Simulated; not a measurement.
# Mn4Si2Zr3, PBE: a self-consistent calculation at fixed positions

Program: an electronic-structure code (development build), plane waves with its own PAW datasets. The cell is a known structure type with other elements put in, at an estimated volume. It was generated, and needn't be a real material.

## Input

Lengths are in Å, energies in eV and positions fractional. Keys for the starting density, mixing and convergence are left out.

```yaml
crystal:
  lattice:
    - [3.201845, 5.545754, 0.0]
    - [-3.201845, 5.545754, 0.0]
    - [0.0, 0.0, 3.999793]
  atoms:
    - { symbol: Mn, position: [0.0, 0.0, 0.5] }
    - { symbol: Mn, position: [0.249, 0.751, 0.0] }
    - { symbol: Mn, position: [0.751, 0.0, 0.0] }
    - { symbol: Mn, position: [0.0, 0.249, 0.0] }
    - { symbol: Si, position: [0.3333, 0.3334, 0.0] }
    - { symbol: Si, position: [0.6667, 0.6666, 0.0] }
    - { symbol: Zr, position: [0.58, 0.42, 0.5] }
    - { symbol: Zr, position: [0.42, 0.0, 0.5] }
    - { symbol: Zr, position: [0.0, 0.58, 0.5] }
kpoints:
  mp_grid: { grid: [3, 3, 5], shift: [0.0, 0.0, 0.5] }
magnetization:
  spin_polarized: false
scf:
  occupations: { method: fermi_dirac }
  lower_state_search: "off"
hamiltonian:
  pseudopotentials: { kind: paw }
  xc: pbe
basis:
  ecutwfc: 420
```

## Result

- Free energy: -29421.5452 eV per cell, -3269.0606 eV per atom (its zero depends on the PAW datasets)
- Energy extrapolated to zero smearing: -29421.3254 eV per cell
- Valence electrons: 104
- k-points at the start of the run: 12
- Spin: not polarised

Electrons near each atom are the smooth valence density's integral over a sphere (radii in Å: Mn 1.40, Si 1.40, Zr 1.40). The spheres may overlap, only waves up to 11 Å⁻¹ are summed, and the values aren't ionic charges.

| Atom | Electrons |
|---|---|
| Mn 1 | 14.77 |
| Mn 2 | 14.68 |
| Mn 3 | 14.68 |
| Mn 4 | 14.68 |
| Si 5 | 3.79 |
| Si 6 | 3.79 |
| Zr 7 | 10.11 |
| Zr 8 | 10.11 |
| Zr 9 | 10.11 |

Long-wave Fourier components of the smooth valence density, as its integral over the cell times exp(-iG·r), in electrons:

| h k l | d, Å | Re | Im |
|---|---|---|---|
| 0 1 0 | 5.546 | 16.9 | 0.00 |
| 1 0 0 | 5.546 | 16.9 | 0.00 |
| 1 1 0 | 5.546 | 16.9 | 0.00 |
| 0 0 1 | 4.000 | 4.71 | 0.00 |
| 0 1 1 | 3.244 | 3.60 | 0.00 |
| 0 1 -1 | 3.244 | 3.60 | 0.00 |
| 1 0 1 | 3.244 | 3.60 | 0.00 |
| 1 0 -1 | 3.244 | 3.60 | 0.00 |
| 1 1 1 | 3.244 | 3.60 | 0.00 |
| 1 1 -1 | 3.244 | 3.60 | 0.00 |
| 1 -1 0 | 3.202 | -5.03 | 10.1 |
| 1 2 0 | 3.202 | -5.03 | 10.1 |
| 2 1 0 | 3.202 | -5.03 | -10.1 |
| 0 2 0 | 2.773 | 10.2 | 0.00 |

This state isn't known to be the ground state.
